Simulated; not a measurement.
# Cd4Zr4Na4, a composed functional: a self-consistent calculation at fixed positions

Program: an electronic-structure code (development build), plane waves with its own PAW datasets. The cell is a known structure type with other elements put in, then strained and with its atoms displaced. It was generated, and needn't be a real material.

## Input

Lengths are in Å, energies in eV and positions fractional. Keys for the starting density, mixing and convergence are left out.

```yaml
crystal:
  lattice:
    - [7.224351, 0.197027, -0.054089]
    - [0.116276, 4.299125, 0.014074]
    - [-0.05743, 0.025322, 7.721385]
  atoms:
    - { symbol: Cd, position: [0.337448, 0.742155, 0.079077] }
    - { symbol: Cd, position: [0.152758, 0.260323, 0.560554] }
    - { symbol: Cd, position: [0.828645, 0.740479, 0.441885] }
    - { symbol: Cd, position: [0.646818, 0.234682, 0.907811] }
    - { symbol: Zr, position: [0.722714, 0.796991, 0.111527] }
    - { symbol: Zr, position: [0.779086, 0.261017, 0.618096] }
    - { symbol: Zr, position: [0.210078, 0.770437, 0.392805] }
    - { symbol: Zr, position: [0.260511, 0.236392, 0.886988] }
    - { symbol: Na, position: [0.492404, 0.761857, 0.691422] }
    - { symbol: Na, position: [0.002525, 0.225778, 0.167851] }
    - { symbol: Na, position: [0.012578, 0.755125, 0.818675] }
    - { symbol: Na, position: [0.508876, 0.225119, 0.341761] }
kpoints:
  mp_grid: { grid: [3, 4, 3], shift: [0.0, 0.5, 0.5] }
magnetization:
  spin_polarized: false
scf:
  occupations: { method: cold, width: 0.0187 }
  lower_state_search: "off"
hamiltonian:
  pseudopotentials: { kind: paw }
  xc:
    exchange: { pbe: { weight: 1.0, kappa: 0.903, mu: 0.1957 } }
    correlation: pbesol
basis:
  ecutwfc: 420
```

## Result

- Free energy: -55624.4282 eV per cell, -4635.3690 eV per atom (its zero depends on the PAW datasets)
- Energy extrapolated to zero smearing: -55624.4282 eV per cell
- Valence electrons: 164
- k-points at the start of the run: 18
- Spin: not polarised

Electrons near each atom are the smooth valence density's integral over a sphere (radii in Å: Cd 1.40, Zr 1.40, Na 1.40). The spheres may overlap, only waves up to 11 Å⁻¹ are summed, and the values aren't ionic charges.

| Atom | Electrons |
|---|---|
| Cd 1 | 19.19 |
| Cd 2 | 19.31 |
| Cd 3 | 19.25 |
| Cd 4 | 19.28 |
| Zr 5 | 10.16 |
| Zr 6 | 10.33 |
| Zr 7 | 10.25 |
| Zr 8 | 10.20 |
| Na 9 | 8.56 |
| Na 10 | 8.55 |
| Na 11 | 8.58 |
| Na 12 | 8.52 |

Long-wave Fourier components of the smooth valence density, as its integral over the cell times exp(-iG·r), in electrons:

| h k l | d, Å | Re | Im |
|---|---|---|---|
| 0 0 1 | 7.721 | -2.65 | 3.36 |
| 1 0 0 | 7.216 | 0.56 | -0.60 |
| 1 0 -1 | 5.312 | -21.6 | -1.89 |
| 1 0 1 | 5.232 | -26.6 | -3.48 |
| 0 1 0 | 4.294 | 5.46 | -0.17 |
| 0 0 2 | 3.860 | 25.1 | 1.79 |
| 1 1 0 | 3.782 | -1.63 | 1.35 |
| 0 1 1 | 3.764 | 24.2 | -1.02 |
| 0 1 -1 | 3.741 | -16.1 | 2.88 |
| 2 0 0 | 3.608 | -22.7 | -6.43 |
| 1 -1 0 | 3.605 | -2.53 | 2.41 |
| 1 0 -2 | 3.425 | 15.5 | 2.64 |
| 1 1 -1 | 3.398 | 26.5 | 2.46 |
| 1 1 1 | 3.394 | 23.6 | 3.10 |

This state isn't known to be the ground state.
